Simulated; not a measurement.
# Bi2Fe2O6, r2SCAN: a self-consistent calculation at fixed positions

Program: an electronic-structure code (development build), plane waves with its own PAW datasets. The cell is disordered. It was generated, and needn't be a real material. It carries a charge of +1 e.

## Input

Lengths are in Å, energies in eV and positions fractional. Keys for the starting density, mixing and convergence are left out.

```yaml
crystal:
  lattice:
    - [5.376077, 0.581399, -0.234383]
    - [-1.326257, 5.621163, -0.605134]
    - [0.894384, -0.466231, 4.315033]
  atoms:
    - { symbol: Bi, position: [0.986651, 0.975502, 0.93416] }
    - { symbol: Bi, position: [0.354777, 0.553141, 0.055026] }
    - { symbol: Fe, position: [0.686372, 0.341595, 0.435817] }
    - { symbol: Fe, position: [0.169182, 0.265272, 0.496119] }
    - { symbol: O, position: [0.552417, 0.95867, 0.165409] }
    - { symbol: O, position: [0.481787, 0.692206, 0.577922] }
    - { symbol: O, position: [0.525702, 0.077931, 0.813993] }
    - { symbol: O, position: [0.824713, 0.350361, 0.914301] }
    - { symbol: O, position: [0.084123, 0.849179, 0.376637] }
    - { symbol: O, position: [0.742772, 0.911932, 0.474558] }
kpoints:
  mp_grid: { grid: [4, 3, 4], shift: [0.5, 0.5, 0.0] }
magnetization:
  spin_polarized: false
scf:
  occupations: { method: gaussian, width: 0.0561 }
  lower_state_search: "off"
hamiltonian:
  pseudopotentials: { kind: paw }
  xc: r2scan
total_charge: 1
basis:
  ecutwfc: 500
```

## Result

- Free energy: -37191.7227 eV per cell, -3719.1723 eV per atom (its zero depends on the PAW datasets)
- Energy extrapolated to zero smearing: -37191.7149 eV per cell
- Valence electrons: 97
- k-points at the start of the run: 24
- Spin: not polarised

Electrons near each atom are the smooth valence density's integral over a sphere (radii in Å: Bi 1.40, Fe 1.40, O 0.95). The spheres may overlap, only waves up to 11 Å⁻¹ are summed, and the values aren't ionic charges.

| Atom | Electrons |
|---|---|
| Bi 1 | 12.52 |
| Bi 2 | 12.52 |
| Fe 3 | 14.97 |
| Fe 4 | 15.13 |
| O 5 | 5.40 |
| O 6 | 5.41 |
| O 7 | 5.31 |
| O 8 | 5.43 |
| O 9 | 5.50 |
| O 10 | 5.33 |

Long-wave Fourier components of the smooth valence density, as the integral over the cell of the density times exp(-iG·r), in electrons:

| h k l | d, Å | Re | Im |
|---|---|---|---|
| 0 1 0 | 5.603 | 4.17 | -13.5 |
| 1 0 0 | 5.334 | -3.06 | 1.81 |
| 0 0 1 | 4.259 | -10.3 | -3.94 |
| 1 -1 0 | 4.039 | 6.82 | 10.0 |
| 0 1 -1 | 3.858 | 2.39 | 8.99 |
| 1 1 0 | 3.709 | 15.5 | 0.62 |
| 1 0 1 | 3.546 | -0.12 | -0.52 |
| 1 -1 1 | 3.413 | -5.75 | 6.84 |
| 1 0 -1 | 3.146 | 1.18 | -5.14 |
| 0 1 1 | 3.060 | 6.25 | 15.6 |
| 1 1 -1 | 2.901 | 5.44 | 11.4 |
| 0 2 0 | 2.802 | -0.66 | 17.3 |
| 1 1 1 | 2.703 | 10.9 | 4.81 |
| 2 0 0 | 2.667 | -1.36 | -12.0 |

This state isn't known to be the ground state. Spin polarisation was switched off, and a magnetic state may lie much lower.
